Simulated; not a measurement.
# Au4Se8Na4, PBE: a self-consistent calculation at fixed positions

Program: an electronic-structure code (development build), plane waves with its own PAW datasets. The cell is strained, with displaced atoms. It was generated, and needn't be a real material.

## Input

Lengths are in Å, energies in eV and positions fractional. Keys for the starting density, mixing and convergence are left out.

```yaml
crystal:
  lattice:
    - [6.570421, 0.152289, 0.02041]
    - [0.182416, 8.032654, -0.223619]
    - [-1.641154, -0.211729, 6.411785]
  atoms:
    - { symbol: Au, position: [0.199062, 0.620675, 0.987503] }
    - { symbol: Au, position: [0.789388, 0.117001, 0.491958] }
    - { symbol: Au, position: [0.789031, 0.377765, 0.978262] }
    - { symbol: Au, position: [0.197778, 0.865945, 0.511208] }
    - { symbol: Se, position: [0.43071, 0.836372, 0.245506] }
    - { symbol: Se, position: [0.583419, 0.308006, 0.234183] }
    - { symbol: Se, position: [0.601534, 0.181433, 0.763142] }
    - { symbol: Se, position: [0.408936, 0.654843, 0.735286] }
    - { symbol: Na, position: [0.279228, 0.373764, 0.498802] }
    - { symbol: Na, position: [0.739429, 0.874684, 0.014657] }
    - { symbol: Na, position: [0.734343, 0.637197, 0.52145] }
    - { symbol: Na, position: [0.285071, 0.124216, 0.99229] }
    - { symbol: Se, position: [0.98629, 0.542852, 0.235272] }
    - { symbol: Se, position: [0.008455, 0.076074, 0.281045] }
    - { symbol: Se, position: [0.998195, 0.421339, 0.773806] }
    - { symbol: Se, position: [0.966321, 0.926289, 0.714479] }
kpoints:
  mp_grid: { grid: [3, 3, 3], shift: [0.0, 0.5, 0.0] }
magnetization:
  spin_polarized: false
scf:
  occupations: { method: fermi_dirac }
  lower_state_search: "off"
hamiltonian:
  pseudopotentials: { kind: paw }
  xc: pbe
basis:
  ecutwfc: 420
```

## Result

- Free energy: -102299.4276 eV per cell, -6393.7142 eV per atom (its zero depends on the PAW datasets)
- Energy extrapolated to zero smearing: -102299.4257 eV per cell
- Valence electrons: 240
- k-points at the start of the run: 14
- Spin: not polarised

Electrons near each atom are the smooth valence density's integral over a sphere (radii in Å: Au 1.40, Se 1.40, Na 1.40). The spheres may overlap, only waves up to 11 Å⁻¹ are summed, and the values aren't ionic charges.

| Atom | Electrons |
|---|---|
| Au 1 | 18.06 |
| Au 2 | 18.33 |
| Au 3 | 18.47 |
| Au 4 | 18.11 |
| Se 5 | 15.03 |
| Se 6 | 15.15 |
| Se 7 | 15.39 |
| Se 8 | 15.17 |
| Na 9 | 8.41 |
| Na 10 | 8.34 |
| Na 11 | 8.35 |
| Na 12 | 8.35 |
| Se 13 | 15.32 |
| Se 14 | 15.38 |
| Se 15 | 15.55 |
| Se 16 | 15.48 |

Long-wave Fourier components of the smooth valence density, as the integral over the cell of the density times exp(-iG·r), in electrons:

| h k l | d, Å | Re | Im |
|---|---|---|---|
| 0 1 0 | 8.017 | -0.83 | -4.06 |
| 0 0 1 | 6.410 | -0.96 | 4.32 |
| 1 0 0 | 6.368 | 22.3 | 6.58 |
| 1 0 -1 | 5.193 | -2.64 | -0.86 |
| 0 1 -1 | 5.146 | -27.8 | 0.82 |
| 1 1 0 | 5.063 | 41.5 | 5.49 |
| 1 -1 0 | 4.913 | -44.2 | 3.50 |
| 0 1 1 | 4.877 | -32.5 | -11.3 |
| 1 1 -1 | 4.505 | -6.81 | -8.84 |
| 1 -1 -1 | 4.226 | -13.2 | -5.10 |
| 1 0 1 | 4.051 | -4.86 | 3.51 |
| 0 2 0 | 4.009 | 4.44 | 2.15 |
| 1 -1 1 | 3.638 | -32.3 | -3.12 |
| 1 1 1 | 3.594 | -34.3 | 6.29 |

This state isn't known to be the ground state.
